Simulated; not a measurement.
# Mg3Pt2Si2, revPBE: a self-consistent calculation at fixed positions

Program: an electronic-structure code (development build), plane waves with its own PAW datasets. The cell is a crystal's, with a point defect. It was generated, and needn't be a real material.

## Input

Lengths are in Å, energies in eV and positions fractional. Keys for the starting density, mixing and convergence are left out.

```yaml
crystal:
  lattice:
    - [2.153901, 3.738301, -0.002037]
    - [-2.14042, 3.730518, 0.006204]
    - [-0.016548, 0.00483, 8.671787]
  atoms:
    - { symbol: Mg, position: [0.393876, 0.216287, 0.581087] }
    - { symbol: Mg, position: [0.688252, 0.686821, 0.121068] }
    - { symbol: Mg, position: [0.673071, 0.699019, 0.400544] }
    - { symbol: Pt, position: [0.370161, 0.328185, 0.203423] }
    - { symbol: Pt, position: [0.634607, 0.681173, 0.76322] }
    - { symbol: Si, position: [0.013841, 0.044824, 0.263273] }
    - { symbol: Si, position: [0.020381, 0.952795, 0.766401] }
kpoints:
  mp_grid: { grid: [5, 5, 2], shift: [0.0, 0.5, 0.0] }
magnetization:
  spin_polarized: false
scf:
  occupations: { method: cold, width: 0.0378 }
  lower_state_search: "off"
hamiltonian:
  pseudopotentials: { kind: paw }
  xc: revpbe
basis:
  ecutwfc: 420
```

## Result

- Free energy: -32120.1929 eV per cell, -4588.5990 eV per atom (its zero depends on the PAW datasets)
- Energy extrapolated to zero smearing: -32120.1927 eV per cell
- Valence electrons: 74
- k-points at the start of the run: 26
- Spin: not polarised

Electrons near each atom are the smooth valence density's integral over a sphere (radii in Å: Mg 1.40, Pt 1.40, Si 1.40). The spheres may overlap, only waves up to 11 Å⁻¹ are summed, and the values aren't ionic charges.

| Atom | Electrons |
|---|---|
| Mg 1 | 9.00 |
| Mg 2 | 9.30 |
| Mg 3 | 9.10 |
| Pt 4 | 17.19 |
| Pt 5 | 17.07 |
| Si 6 | 3.50 |
| Si 7 | 3.33 |

Long-wave Fourier components of the smooth valence density, as its integral over the cell times exp(-iG·r), in electrons:

| h k l | d, Å | Re | Im |
|---|---|---|---|
| 0 0 1 | 8.672 | -2.63 | -6.75 |
| 0 0 2 | 4.336 | -22.5 | -12.0 |
| 1 1 0 | 3.734 | -22.8 | -6.04 |
| 1 0 0 | 3.729 | -26.6 | 9.08 |
| 0 1 0 | 3.717 | -11.9 | 7.21 |
| 1 1 1 | 3.431 | 16.1 | 1.68 |
| 1 0 -1 | 3.429 | 9.31 | 0.82 |
| 1 1 -1 | 3.429 | -8.34 | -3.83 |
| 1 0 1 | 3.422 | -3.70 | 2.76 |
| 0 1 1 | 3.421 | -13.3 | 7.95 |
| 0 1 -1 | 3.412 | 5.88 | -1.11 |
| 0 0 3 | 2.891 | -13.3 | -8.25 |
| 1 1 2 | 2.831 | 11.2 | 8.14 |
| 1 0 -2 | 2.831 | 15.3 | -8.44 |

This state isn't known to be the ground state.
